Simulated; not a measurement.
# Fe2As2Mn2, PBE +U: a self-consistent calculation at fixed positions

Program: an electronic-structure code (development build), plane waves with its own PAW datasets. The cell is strained, with displaced atoms. It was generated, and needn't be a real material.

## Input

Lengths are in Å, energies in eV and positions fractional. Keys for the starting density, mixing and convergence are left out.

```yaml
crystal:
  lattice:
    - [3.66477, -0.001192, -0.001952]
    - [-0.001192, 3.665973, 0.000698]
    - [-0.003126, 0.001118, 5.859277]
  atoms:
    - { symbol: Fe, position: [0.915636, 0.03291, 0.026676], spin: 4, spin_axis: [-0.91415, 0.0691, 0.39945] }
    - { symbol: Fe, position: [0.447438, 0.545213, 0.957795], spin: 4, spin_axis: [0.64273, -0.46384, -0.60972] }
    - { symbol: As, position: [0.929698, 0.476005, 0.736209] }
    - { symbol: As, position: [0.492192, 0.049158, 0.26006] }
    - { symbol: Mn, position: [0.989059, 0.461942, 0.297445], spin: 4.5, spin_axis: [0.12453, -0.76342, 0.63378] }
    - { symbol: Mn, position: [0.554743, 0.084313, 0.71174], spin: 4.5, spin_axis: [-0.80984, -0.5831, 0.06447] }
kpoints:
  mp_grid: { grid: [5, 5, 3], shift: [0.0, 0.0, 0.0] }
magnetization:
  noncollinear: true
  spin_orbit: false
scf:
  occupations: { method: fermi_dirac }
hamiltonian:
  pseudopotentials: { kind: paw }
  xc: pbe
  hubbard:
    projectors: all-electron-ortho-atomic
    sites:
      - { species: Fe, l: d, u: 6.4, j: 0.68 }
      - { species: Mn, l: d, u: 5.46, j: 0.88 }
basis:
  ecutwfc: 420
```

## Result

- Free energy: -26456.0615 eV per cell, -4409.3436 eV per atom (its zero depends on the PAW datasets)
- Energy extrapolated to zero smearing: -26456.0390 eV per cell
- Valence electrons: 92
- k-points at the start of the run: 75
- Spin: spinor wavefunctions
- Total spin moment of the cell: about (0.2, -0.1, 0.0) μB

Electrons near each atom are the smooth valence density's integral over a sphere (radii in Å: Fe 1.40, As 1.40, Mn 1.40). The spheres may overlap, only waves up to 11 Å⁻¹ are summed, and the values aren't ionic charges. The spin moments are the program's own, under a smooth weight round each atom that overlaps its neighbours', so an atom can show some of a neighbour's spin and they needn't add up to the total.

| Atom | Electrons | Spin moment (x, y, z), μB |
|---|---|---|
| Fe 1 | 16.69 | -2.20, 0.62, -0.25 |
| Fe 2 | 16.45 | 2.19, -0.62, 0.25 |
| As 3 | 15.22 | -0.10, 0.03, -0.01 |
| As 4 | 14.91 | -0.03, 0.01, 0.00 |
| Mn 5 | 14.60 | 3.67, -1.04, 0.43 |
| Mn 6 | 15.17 | -3.42, 0.97, -0.39 |

Eigenvalues of the Hubbard occupation matrices (spin and orbital together):

- Fe 1 3d: 0.11 0.13 0.16 0.86 0.92 0.92 0.94 0.95 0.96 0.97
- Fe 2 3d: 0.09 0.10 0.14 0.87 0.93 0.93 0.94 0.94 0.96 0.97
- Mn 5 3d: 0.08 0.09 0.10 0.16 0.18 0.96 0.97 0.98 0.98 0.99
- Mn 6 3d: 0.08 0.11 0.14 0.16 0.35 0.94 0.96 0.97 0.98 0.98

Long-wave Fourier components of the smooth valence density, as its integral over the cell times exp(-iG·r), in electrons:

| h k l | d, Å | Re | Im |
|---|---|---|---|
| 0 0 1 | 5.859 | 19.2 | 1.59 |
| 0 1 0 | 3.666 | -1.39 | -12.8 |
| 1 0 0 | 3.665 | -1.51 | 11.3 |
| 1 0 -1 | 3.109 | 4.15 | 5.57 |
| 0 1 1 | 3.108 | 1.53 | -3.08 |
| 0 1 -1 | 3.107 | 1.59 | 9.30 |
| 1 0 1 | 3.106 | -7.37 | -3.95 |
| 0 0 2 | 2.930 | -16.8 | 2.55 |
| 1 -1 0 | 2.593 | -19.5 | 7.18 |
| 1 1 0 | 2.591 | -10.8 | 5.46 |
| 1 -1 -1 | 2.372 | 18.5 | 11.8 |
| 1 1 -1 | 2.370 | 25.4 | -1.77 |
| 1 -1 1 | 2.370 | 22.8 | 12.9 |
| 1 1 1 | 2.369 | 21.6 | 7.74 |

This state isn't known to be the ground state.
